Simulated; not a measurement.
# TlCl, PBEsol: a self-consistent calculation at fixed positions

Program: an electronic-structure code (development build), plane waves with its own PAW datasets. The cell matches entry 1011364 of the Crystallography Open Database, at 1.081 times its volume per atom.

## Input

Lengths are in Å, energies in eV and positions fractional. Keys for the starting density, mixing and convergence are left out.

```yaml
crystal:
  lattice:
    - [3.930951, 0.0, 0.0]
    - [0.0, 3.930951, 0.0]
    - [0.0, 0.0, 3.930951]
  atoms:
    - { symbol: Tl, position: [0.0, 0.0, 0.0] }
    - { symbol: Cl, position: [0.5, 0.5, 0.5] }
kpoints:
  mp_grid: { grid: [5, 5, 5], shift: [0.0, 0.0, 0.0] }
magnetization:
  spin_polarized: false
scf:
  occupations: { method: fermi_dirac }
  lower_state_search: "off"
hamiltonian:
  pseudopotentials: { kind: paw }
  xc: pbesol
basis:
  ecutwfc: 420
```

## Result

- Free energy: -12358.2576 eV per cell, -6179.1288 eV per atom (its zero depends on the PAW datasets)
- Energy extrapolated to zero smearing: -12358.2576 eV per cell
- Valence electrons: 20
- k-points at the start of the run: 10
- Spin: not polarised

Electrons near each atom are the smooth valence density's integral over a sphere (radii in Å: Tl 1.40, Cl 1.28). The spheres may overlap, only waves up to 11 Å⁻¹ are summed, and the values aren't ionic charges.

| Atom | Electrons |
|---|---|
| Tl 1 | 11.09 |
| Cl 2 | 6.12 |

Long-wave Fourier components of the smooth valence density, as its integral over the cell times exp(-iG·r), in electrons:

| h k l | d, Å | Re | Im |
|---|---|---|---|
| 0 0 1 | 3.931 | 3.91 | 0.00 |
| 0 1 0 | 3.931 | 3.91 | 0.00 |
| 1 0 0 | 3.931 | 3.91 | 0.00 |
| 0 1 1 | 2.780 | 9.46 | 0.00 |
| 0 1 -1 | 2.780 | 9.46 | 0.00 |
| 1 0 1 | 2.780 | 9.46 | 0.00 |
| 1 0 -1 | 2.780 | 9.46 | 0.00 |
| 1 1 0 | 2.780 | 9.46 | 0.00 |
| 1 -1 0 | 2.780 | 9.46 | 0.00 |
| 1 1 1 | 2.269 | 2.86 | 0.00 |
| 1 1 -1 | 2.269 | 2.86 | 0.00 |
| 1 -1 1 | 2.269 | 2.86 | 0.00 |
| 1 -1 -1 | 2.269 | 2.86 | 0.00 |
| 0 0 2 | 1.966 | 4.97 | 0.00 |

This state isn't known to be the ground state.
